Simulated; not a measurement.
# Ti4Hg2S2, PBE: a self-consistent calculation at fixed positions

Program: an electronic-structure code (development build), plane waves with its own PAW datasets. The cell is a known structure type with other elements put in, at an estimated volume. It was generated, and needn't be a real material.

## Input

Lengths are in Å, energies in eV and positions fractional. Keys for the starting density, mixing and convergence are left out.

```yaml
crystal:
  lattice:
    - [1.758007, 3.044955, 0.0]
    - [-1.758007, 3.044955, 0.0]
    - [0.0, 0.0, 12.267709]
  atoms:
    - { symbol: Ti, position: [0.33333, 0.33334, 0.099] }
    - { symbol: Ti, position: [0.66666, 0.66667, 0.599] }
    - { symbol: Ti, position: [0.33333, 0.33334, 0.401] }
    - { symbol: Ti, position: [0.66667, 0.66667, 0.901] }
    - { symbol: Hg, position: [0.0, 0.0, 0.0] }
    - { symbol: Hg, position: [0.0, 0.0, 0.5] }
    - { symbol: S, position: [0.66667, 0.66666, 0.25] }
    - { symbol: S, position: [0.33334, 0.33333, 0.75] }
kpoints:
  mp_grid: { grid: [6, 6, 2], shift: [0.0, 0.0, 0.0] }
magnetization:
  spin_polarized: false
scf:
  occupations: { method: fermi_dirac }
  lower_state_search: "off"
hamiltonian:
  pseudopotentials: { kind: paw }
  xc: pbe
basis:
  ecutwfc: 420
```

## Result

- Free energy: -39425.9052 eV per cell, -4928.2382 eV per atom (its zero depends on the PAW datasets)
- Energy extrapolated to zero smearing: -39425.8625 eV per cell
- Valence electrons: 100
- k-points at the start of the run: 14
- Spin: not polarised

Electrons near each atom are the smooth valence density's integral over a sphere (radii in Å: Ti 1.40, Hg 1.40, S 1.32). The spheres may overlap, only waves up to 11 Å⁻¹ are summed, and the values aren't ionic charges.

| Atom | Electrons |
|---|---|
| Ti 1 | 11.36 |
| Ti 2 | 11.36 |
| Ti 3 | 11.36 |
| Ti 4 | 11.36 |
| Hg 5 | 19.65 |
| Hg 6 | 19.65 |
| S 7 | 5.32 |
| S 8 | 5.32 |

Long-wave Fourier components of the smooth valence density, as its integral over the cell times exp(-iG·r), in electrons:

| h k l | d, Å | Re | Im |
|---|---|---|---|
| 0 0 2 | 6.134 | 38.9 | 0.00 |
| 0 0 4 | 3.067 | 7.61 | 0.00 |
| 0 1 0 | 3.045 | 7.75 | 0.00 |
| 1 0 0 | 3.045 | 7.75 | 0.00 |
| 1 1 0 | 3.045 | 7.75 | 0.00 |
| 0 1 1 | 2.955 | -10.1 | 0.00 |
| 0 1 -1 | 2.955 | 10.1 | 0.00 |
| 1 0 1 | 2.955 | -10.1 | 0.00 |
| 1 0 -1 | 2.955 | 10.1 | 0.00 |
| 1 1 1 | 2.955 | 10.1 | 0.00 |
| 1 1 -1 | 2.955 | -10.1 | 0.00 |
| 0 1 2 | 2.727 | 20.5 | 0.00 |
| 0 1 -2 | 2.727 | 20.5 | 0.00 |
| 1 0 2 | 2.727 | 20.5 | 0.00 |

This state isn't known to be the ground state.
